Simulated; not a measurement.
# Co2O6BaTb, PBE: a self-consistent calculation at fixed positions

Program: an electronic-structure code (development build), plane waves with its own PAW datasets. The cell is a known structure type with other elements put in, then strained and with its atoms displaced. It was generated, and needn't be a real material.

## Input

Lengths are in Å, energies in eV and positions fractional. Keys for the starting density, mixing and convergence are left out.

```yaml
crystal:
  lattice:
    - [3.828244, -0.015388, 0.032782]
    - [-0.015388, 3.837692, 0.024494]
    - [0.064014, 0.04783, 7.535624]
  atoms:
    - { symbol: Co, position: [0.500592, 0.497585, 0.251221] }
    - { symbol: Co, position: [0.48767, 0.474647, 0.749707] }
    - { symbol: O, position: [0.489406, 0.01497, 0.210821] }
    - { symbol: O, position: [0.023166, 0.520235, 0.228362] }
    - { symbol: O, position: [0.473188, 0.031834, 0.773356] }
    - { symbol: O, position: [0.023101, 0.541578, 0.784047] }
    - { symbol: Ba, position: [0.998648, 0.022303, 0.996183] }
    - { symbol: Tb, position: [0.023551, 0.017426, 0.496442] }
    - { symbol: O, position: [0.496503, 0.491489, 0.011054] }
    - { symbol: O, position: [0.461343, 0.482353, 0.50637] }
kpoints:
  mp_grid: { grid: [5, 5, 3], shift: [0.5, 0.0, 0.5] }
magnetization:
  spin_polarized: false
scf:
  occupations: { method: fermi_dirac }
  lower_state_search: "off"
hamiltonian:
  pseudopotentials: { kind: paw }
  xc: pbe
basis:
  ecutwfc: 420
```

## Result

- Free energy: -29545.1938 eV per cell, -2954.5194 eV per atom (its zero depends on the PAW datasets)
- Energy extrapolated to zero smearing: -29544.6708 eV per cell
- Valence electrons: 99
- k-points at the start of the run: 38
- Spin: not polarised

Electrons near each atom are the smooth valence density's integral over a sphere (radii in Å: Co 1.39, O 0.95, Ba 1.40, Tb 1.40). The spheres may overlap, only waves up to 11 Å⁻¹ are summed, and the values aren't ionic charges.

| Atom | Electrons |
|---|---|
| Co 1 | 17.93 |
| Co 2 | 18.13 |
| O 3 | 5.65 |
| O 4 | 5.66 |
| O 5 | 5.73 |
| O 6 | 5.66 |
| Ba 7 | 7.65 |
| Tb 8 | 16.67 |
| O 9 | 5.68 |
| O 10 | 5.69 |

Long-wave Fourier components of the smooth valence density, as its integral over the cell times exp(-iG·r), in electrons:

| h k l | d, Å | Re | Im |
|---|---|---|---|
| 0 0 1 | 7.534 | -4.67 | -0.34 |
| 0 1 0 | 3.837 | -18.7 | -4.97 |
| 1 0 0 | 3.828 | -18.9 | -6.97 |
| 0 0 2 | 3.767 | -17.5 | -0.28 |
| 0 1 1 | 3.437 | -6.13 | 1.49 |
| 1 0 1 | 3.436 | -6.82 | 2.49 |
| 0 1 -1 | 3.402 | -9.68 | 0.84 |
| 1 0 -1 | 3.389 | -9.88 | 2.65 |
| 1 -1 0 | 2.721 | 29.1 | -3.39 |
| 1 0 2 | 2.708 | 28.7 | 3.01 |
| 0 1 2 | 2.706 | 28.3 | -0.49 |
| 1 1 0 | 2.699 | 28.1 | 4.60 |
| 0 1 -2 | 2.671 | 28.5 | -0.55 |
| 1 0 -2 | 2.662 | 28.1 | -2.46 |

This state isn't known to be the ground state.
